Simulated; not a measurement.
# Pd4As7Re, a composed functional: a self-consistent calculation at fixed positions

Program: an electronic-structure code (development build), plane waves with its own PAW datasets. The cell is a crystal's, with a point defect. It was generated, and needn't be a real material.

## Input

Lengths are in Å, energies in eV and positions fractional. Keys for the starting density, mixing and convergence are left out.

```yaml
crystal:
  lattice:
    - [5.651496, -0.181406, 0.230792]
    - [-0.181406, 5.725981, 0.003523]
    - [0.230792, 0.003523, 5.870607]
  atoms:
    - { symbol: Pd, position: [0.972864, 0.9825, 0.000976] }
    - { symbol: Pd, position: [0.474386, 0.999311, 0.541765] }
    - { symbol: Pd, position: [0.490495, 0.521539, 0.993653] }
    - { symbol: Pd, position: [0.004307, 0.513859, 0.495156] }
    - { symbol: As, position: [0.386949, 0.38021, 0.350124] }
    - { symbol: As, position: [0.139643, 0.595446, 0.863278] }
    - { symbol: As, position: [0.848936, 0.110844, 0.61939] }
    - { symbol: As, position: [0.58989, 0.871735, 0.128793] }
    - { symbol: As, position: [0.602888, 0.635939, 0.60194] }
    - { symbol: Re, position: [0.892391, 0.369499, 0.076964] }
    - { symbol: As, position: [0.113449, 0.914671, 0.434487] }
    - { symbol: As, position: [0.356988, 0.126291, 0.899369] }
kpoints:
  mp_grid: { grid: [3, 3, 3], shift: [0.0, 0.5, 0.5] }
magnetization:
  spin_polarized: false
scf:
  occupations: { method: fermi_dirac }
  lower_state_search: "off"
hamiltonian:
  pseudopotentials: { kind: paw }
  xc: { exchange: slater, correlation: none }
basis:
  ecutwfc: 420
```

## Result

- Free energy: -70142.8779 eV per cell, -5845.2398 eV per atom (its zero depends on the PAW datasets)
- Energy extrapolated to zero smearing: -70142.7680 eV per cell
- Valence electrons: 192
- k-points at the start of the run: 14
- Spin: not polarised

Electrons near each atom are the smooth valence density's integral over a sphere (radii in Å: Pd 1.40, As 1.40, Re 1.40). The spheres may overlap, only waves up to 11 Å⁻¹ are summed, and the values aren't ionic charges.

| Atom | Electrons |
|---|---|
| Pd 1 | 17.91 |
| Pd 2 | 18.15 |
| Pd 3 | 18.18 |
| Pd 4 | 17.74 |
| As 5 | 14.43 |
| As 6 | 14.90 |
| As 7 | 14.63 |
| As 8 | 14.56 |
| As 9 | 14.46 |
| Re 10 | 13.89 |
| As 11 | 14.70 |
| As 12 | 14.56 |

Long-wave Fourier components of the smooth valence density, as its integral over the cell times exp(-iG·r), in electrons:

| h k l | d, Å | Re | Im |
|---|---|---|---|
| 0 0 1 | 5.856 | -0.07 | 7.53 |
| 0 1 0 | 5.717 | 2.18 | 2.95 |
| 1 0 0 | 5.630 | -3.96 | -5.34 |
| 1 0 1 | 4.231 | -1.19 | 2.66 |
| 1 -1 0 | 4.146 | 3.19 | 7.70 |
| 0 1 1 | 4.101 | -6.44 | -0.83 |
| 0 1 -1 | 4.081 | -2.82 | -6.45 |
| 1 0 -1 | 3.905 | -2.21 | -3.01 |
| 1 1 0 | 3.889 | -0.30 | 0.17 |
| 1 -1 1 | 3.476 | 16.9 | -0.38 |
| 1 1 1 | 3.331 | 12.8 | 2.11 |
| 1 -1 -1 | 3.299 | 17.0 | 15.5 |
| 1 1 -1 | 3.155 | 12.7 | 0.74 |
| 0 0 2 | 2.928 | 56.7 | -4.11 |

This state isn't known to be the ground state.
